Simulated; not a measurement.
# Br8Sc5Co, r2SCAN: a self-consistent calculation at fixed positions

Program: an electronic-structure code (development build), plane waves with its own PAW datasets. The cell is a crystal's, with a point defect. It was generated, and needn't be a real material.

## Input

Lengths are in Å, energies in eV and positions fractional. Keys for the starting density, mixing and convergence are left out.

```yaml
crystal:
  lattice:
    - [-0.000473, 5.790251, 5.52735]
    - [5.819037, 0.011529, 5.515348]
    - [5.745155, 5.704367, 0.085411]
  atoms:
    - { symbol: Br, position: [0.700865, 0.213352, 0.272328] }
    - { symbol: Br, position: [0.262642, 0.732348, 0.276205] }
    - { symbol: Br, position: [0.253347, 0.779556, 0.774411] }
    - { symbol: Br, position: [0.737455, 0.246098, 0.7811] }
    - { symbol: Br, position: [0.235796, 0.241084, 0.764763] }
    - { symbol: Br, position: [0.756828, 0.656709, 0.286112] }
    - { symbol: Br, position: [0.266928, 0.241911, 0.230564] }
    - { symbol: Br, position: [0.727559, 0.764976, 0.751799] }
    - { symbol: Sc, position: [0.514449, 0.968564, 0.011639] }
    - { symbol: Sc, position: [0.466892, 0.003824, 0.495408] }
    - { symbol: Sc, position: [6.1e-05, 0.536519, 0.462065] }
    - { symbol: Sc, position: [0.00058, 0.511178, 0.010477] }
    - { symbol: Sc, position: [0.51235, 0.485228, 0.036134] }
    - { symbol: Co, position: [0.954277, 0.025989, 0.023558] }
kpoints:
  mp_grid: { grid: [3, 3, 3], shift: [0.5, 0.5, 0.5] }
magnetization:
  spin_polarized: false
scf:
  occupations: { method: methfessel_paxton, width: 0.0207 }
  lower_state_search: "off"
hamiltonian:
  pseudopotentials: { kind: paw }
  xc: r2scan
basis:
  ecutwfc: 500
```

## Result

- Free energy: -38188.2740 eV per cell, -2727.7339 eV per atom (its zero depends on the PAW datasets)
- Energy extrapolated to zero smearing: -38188.2739 eV per cell
- Valence electrons: 128
- k-points at the start of the run: 14
- Spin: not polarised

Electrons near each atom are the smooth valence density's integral over a sphere (radii in Å: Br 1.40, Sc 1.40, Co 1.39). The spheres may overlap, only waves up to 11 Å⁻¹ are summed, and the values aren't ionic charges.

| Atom | Electrons |
|---|---|
| Br 1 | 6.32 |
| Br 2 | 6.20 |
| Br 3 | 6.21 |
| Br 4 | 6.16 |
| Br 5 | 6.13 |
| Br 6 | 6.25 |
| Br 7 | 6.23 |
| Br 8 | 6.20 |
| Sc 9 | 9.48 |
| Sc 10 | 9.69 |
| Sc 11 | 9.52 |
| Sc 12 | 9.48 |
| Sc 13 | 9.60 |
| Co 14 | 16.18 |

Long-wave Fourier components of the smooth valence density, as its integral over the cell times exp(-iG·r), in electrons:

| h k l | d, Å | Re | Im |
|---|---|---|---|
| 1 1 1 | 6.578 | 27.4 | 0.54 |
| 1 0 0 | 6.575 | 2.49 | 3.86 |
| 0 1 0 | 6.555 | 6.20 | 0.06 |
| 0 0 1 | 6.444 | 25.3 | -8.30 |
| 0 1 1 | 5.782 | 5.90 | 0.39 |
| 1 0 1 | 5.740 | 6.73 | 5.41 |
| 1 1 0 | 5.478 | -10.8 | 1.13 |
| 1 -1 0 | 4.101 | -10.7 | 0.44 |
| 1 1 2 | 4.047 | -8.22 | -3.12 |
| 1 2 1 | 4.003 | 9.48 | -6.21 |
| 2 1 1 | 3.998 | 5.95 | 4.48 |
| 1 0 -1 | 3.950 | 5.67 | 6.06 |
| 0 1 -1 | 3.929 | 7.00 | -8.58 |
| 0 2 1 | 3.486 | 10.6 | -5.40 |

This state isn't known to be the ground state.
